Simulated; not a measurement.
# TaAl3, r2SCAN: a self-consistent calculation at fixed positions

Program: an electronic-structure code (development build), plane waves with its own PAW datasets. The cell is a slab in vacuum. It was generated, and needn't be a real material.

## Input

Lengths are in Å, energies in eV and positions fractional. Keys for the starting density, mixing and convergence are left out.

```yaml
crystal:
  lattice:
    - [3.743519, 0.0, 0.0]
    - [-0.163137, 3.668697, 0.0]
    - [0.0, 0.0, 15.408984]
  atoms:
    - { symbol: Ta, position: [0.816645, 0.902596, 0.198503] }
    - { symbol: Al, position: [0.286214, 0.390379, 0.209455] }
    - { symbol: Al, position: [0.86975, 0.392334, 0.072509] }
    - { symbol: Al, position: [0.361938, 0.914211, 0.073179] }
kpoints:
  mp_grid: { grid: [5, 5, 1], shift: [0.0, 0.5, 0.0] }
magnetization:
  spin_polarized: false
scf:
  occupations: { method: fermi_dirac }
  lower_state_search: "off"
hamiltonian:
  pseudopotentials: { kind: paw }
  xc: r2scan
basis:
  ecutwfc: 500
```

## Result

- Free energy: -11562.9580 eV per cell, -2890.7395 eV per atom (its zero depends on the PAW datasets)
- Energy extrapolated to zero smearing: -11562.9426 eV per cell
- Valence electrons: 22
- k-points at the start of the run: 13
- Spin: not polarised

Electrons near each atom are the smooth valence density's integral over a sphere (radii in Å: Ta 1.40, Al 1.40). The spheres may overlap, only waves up to 11 Å⁻¹ are summed, and the values aren't ionic charges.

| Atom | Electrons |
|---|---|
| Ta 1 | 11.37 |
| Al 2 | 2.48 |
| Al 3 | 2.34 |
| Al 4 | 2.33 |

Long-wave Fourier components of the smooth valence density, as its integral over the cell times exp(-iG·r), in electrons:

| h k l | d, Å | Re | Im |
|---|---|---|---|
| 0 0 1 | 15.409 | 9.80 | -17.2 |
| 0 0 2 | 7.705 | -8.46 | -11.9 |
| 0 0 3 | 5.136 | -9.11 | 3.49 |
| 0 0 4 | 3.852 | 2.00 | 7.12 |
| 1 0 0 | 3.740 | 3.14 | 6.34 |
| 0 1 0 | 3.669 | 5.84 | 3.79 |
| 1 0 1 | 3.634 | 6.97 | -0.83 |
| 1 0 -1 | 3.634 | -4.93 | 4.98 |
| 0 1 1 | 3.569 | 5.58 | -4.23 |
| 0 1 -1 | 3.569 | -1.66 | 6.60 |
| 1 0 2 | 3.364 | 1.57 | -6.55 |
| 1 0 -2 | 3.364 | -6.09 | -2.92 |
| 0 1 2 | 3.312 | -1.91 | -6.47 |
| 0 1 -2 | 3.312 | -6.51 | 0.54 |

This state isn't known to be the ground state.
